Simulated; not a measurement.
# Se4Pr4H4, PBE: a self-consistent calculation at fixed positions

Program: an electronic-structure code (development build), plane waves with its own PAW datasets. The cell is a known structure type with other elements put in, at an estimated volume. It was generated, and needn't be a real material.

## Input

Lengths are in Å, energies in eV and positions fractional. Keys for the starting density, mixing and convergence are left out.

```yaml
crystal:
  lattice:
    - [3.96885737, 3.96885737, 0.0]
    - [3.96885737, -3.96885737, 0.0]
    - [0.0, 0.0, 6.94351999]
  atoms:
    - { symbol: Se, position: [0.25, 0.0, 0.6485] }
    - { symbol: Se, position: [0.75, 0.5, 0.6485] }
    - { symbol: Se, position: [0.25, 0.5, 0.3515] }
    - { symbol: Se, position: [0.75, 0.0, 0.3515] }
    - { symbol: Pr, position: [0.25, 0.0, 0.231] }
    - { symbol: Pr, position: [0.75, 0.5, 0.231] }
    - { symbol: Pr, position: [0.25, 0.5, 0.769] }
    - { symbol: Pr, position: [0.75, 0.0, 0.769] }
    - { symbol: H, position: [0.0, 0.75, 0.0] }
    - { symbol: H, position: [0.5, 0.25, 0.0] }
    - { symbol: H, position: [0.0, 0.25, 0.0] }
    - { symbol: H, position: [0.5, 0.75, 0.0] }
kpoints:
  mp_grid: { grid: [3, 3, 3], shift: [0.5, 0.5, 0.5] }
magnetization:
  spin_polarized: true
scf:
  occupations: { method: fermi_dirac, width: 0.1243 }
hamiltonian:
  pseudopotentials: { kind: paw }
  xc: pbe
basis:
  ecutwfc: 420
```

## Result

- Free energy: -49693.9259 eV per cell, -4141.1605 eV per atom (its zero depends on the PAW datasets)
- Energy extrapolated to zero smearing: -49693.4141 eV per cell
- Valence electrons: 120
- k-points at the start of the run: 6
- Spin: collinear
- Total spin moment of the cell: about 8.0 μB

Electrons near each atom are the smooth valence density's integral over a sphere (radii in Å: Se 1.40, Pr 1.40, H 0.66). The spheres may overlap, only waves up to 11 Å⁻¹ are summed, and the values aren't ionic charges. The spin moments are the program's own, from other spheres that don't overlap.

| Atom | Electrons | Spin moment, μB |
|---|---|---|
| Se 1 | 15.19 | -0.06 |
| Se 2 | 15.19 | -0.06 |
| Se 3 | 15.19 | -0.06 |
| Se 4 | 15.19 | -0.06 |
| Pr 5 | 10.40 | 1.93 |
| Pr 6 | 10.40 | 1.93 |
| Pr 7 | 10.40 | 1.93 |
| Pr 8 | 10.40 | 1.93 |
| H 9 | 0.63 | -0.01 |
| H 10 | 0.63 | -0.01 |
| H 11 | 0.63 | -0.01 |
| H 12 | 0.63 | -0.01 |

Long-wave Fourier components of the smooth valence density, as its integral over the cell times exp(-iG·r), in electrons:

| h k l | d, Å | Re | Im |
|---|---|---|---|
| 0 0 1 | 6.944 | -26.2 | 0.00 |
| 0 0 2 | 3.472 | -36.9 | 0.00 |
| 1 1 1 | 3.446 | 11.7 | 0.00 |
| 1 1 -1 | 3.446 | -11.7 | 0.00 |
| 1 -1 1 | 3.446 | 11.7 | 0.00 |
| 1 -1 -1 | 3.446 | -11.7 | 0.00 |
| 0 2 0 | 2.806 | 59.2 | 0.00 |
| 2 0 0 | 2.806 | -59.2 | 0.00 |
| 1 1 2 | 2.613 | -42.1 | 0.00 |
| 1 1 -2 | 2.613 | 42.1 | 0.00 |
| 1 -1 2 | 2.613 | -42.1 | 0.00 |
| 1 -1 -2 | 2.613 | 42.1 | 0.00 |
| 0 2 1 | 2.602 | -24.1 | 0.00 |
| 0 2 -1 | 2.602 | -24.1 | 0.00 |

This state isn't known to be the ground state. An open f shell has many self-consistent states, and a run often ends in a higher one.
